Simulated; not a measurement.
# Fe6S4Rb2, r2SCAN: a self-consistent calculation at fixed positions

Program: an electronic-structure code (development build), plane waves with its own PAW datasets. The cell is a known structure type with other elements put in, at an estimated volume. It was generated, and needn't be a real material.

## Input

Lengths are in Å, energies in eV and positions fractional. Keys for the starting density, mixing and convergence are left out.

```yaml
crystal:
  lattice:
    - [0.0, 4.040096, 0.0]
    - [7.633736, -2.020048, 0.0]
    - [3.291069, 0.0, -7.419722]
  atoms:
    - { symbol: Fe, position: [0.0568, 0.1136, 0.601] }
    - { symbol: Fe, position: [0.9432, 0.8864, 0.399] }
    - { symbol: S, position: [0.5192, 0.0384, 0.7801] }
    - { symbol: S, position: [0.4808, 0.9616, 0.2199] }
    - { symbol: Fe, position: [0.5922, 0.1844, 0.3559] }
    - { symbol: Fe, position: [0.4078, 0.8156, 0.6441] }
    - { symbol: Fe, position: [0.6891, 0.3782, 0.5587] }
    - { symbol: Fe, position: [0.3109, 0.6218, 0.4413] }
    - { symbol: S, position: [0.1993, 0.3986, 0.3029] }
    - { symbol: S, position: [0.8007, 0.6014, 0.6971] }
    - { symbol: Rb, position: [0.1358, 0.2716, 0.9531] }
    - { symbol: Rb, position: [0.8642, 0.7284, 0.0469] }
kpoints:
  mp_grid: { grid: [5, 3, 3], shift: [0.5, 0.0, 0.5] }
magnetization:
  spin_polarized: false
scf:
  occupations: { method: fermi_dirac }
  lower_state_search: "off"
hamiltonian:
  pseudopotentials: { kind: paw }
  xc: r2scan
basis:
  ecutwfc: 500
```

## Result

- Free energy: -37089.9862 eV per cell, -3090.8322 eV per atom (its zero depends on the PAW datasets)
- Energy extrapolated to zero smearing: -37089.6525 eV per cell
- Valence electrons: 138
- k-points at the start of the run: 23
- Spin: not polarised

Electrons near each atom are the smooth valence density's integral over a sphere (radii in Å: Fe 1.40, S 1.32, Rb 1.40). The spheres may overlap, only waves up to 11 Å⁻¹ are summed, and the values aren't ionic charges.

| Atom | Electrons |
|---|---|
| Fe 1 | 15.48 |
| Fe 2 | 15.48 |
| S 3 | 5.40 |
| S 4 | 5.40 |
| Fe 5 | 15.46 |
| Fe 6 | 15.46 |
| Fe 7 | 15.47 |
| Fe 8 | 15.47 |
| S 9 | 5.31 |
| S 10 | 5.31 |
| Rb 11 | 7.51 |
| Rb 12 | 7.51 |

Long-wave Fourier components of the smooth valence density, as its integral over the cell times exp(-iG·r), in electrons:

| h k l | d, Å | Re | Im |
|---|---|---|---|
| 0 0 1 | 7.420 | -57.6 | 0.00 |
| 0 1 0 | 6.978 | 12.7 | 0.00 |
| 0 1 1 | 6.588 | -4.30 | 0.00 |
| 0 1 -1 | 4.289 | -1.44 | 0.00 |
| 0 1 2 | 4.020 | -9.45 | 0.00 |
| 1 0 0 | 3.881 | -4.89 | 0.00 |
| 1 -1 0 | 3.881 | -4.89 | 0.00 |
| 0 2 1 | 3.807 | -2.77 | 0.00 |
| 0 0 2 | 3.710 | 17.0 | 0.00 |
| 1 0 1 | 3.610 | 10.2 | 0.00 |
| 1 -1 -1 | 3.610 | 10.2 | 0.00 |
| 0 2 0 | 3.489 | -14.0 | 0.00 |
| 0 2 2 | 3.294 | -1.29 | 0.00 |
| 1 0 -1 | 3.290 | 3.50 | 0.00 |

This state isn't known to be the ground state.
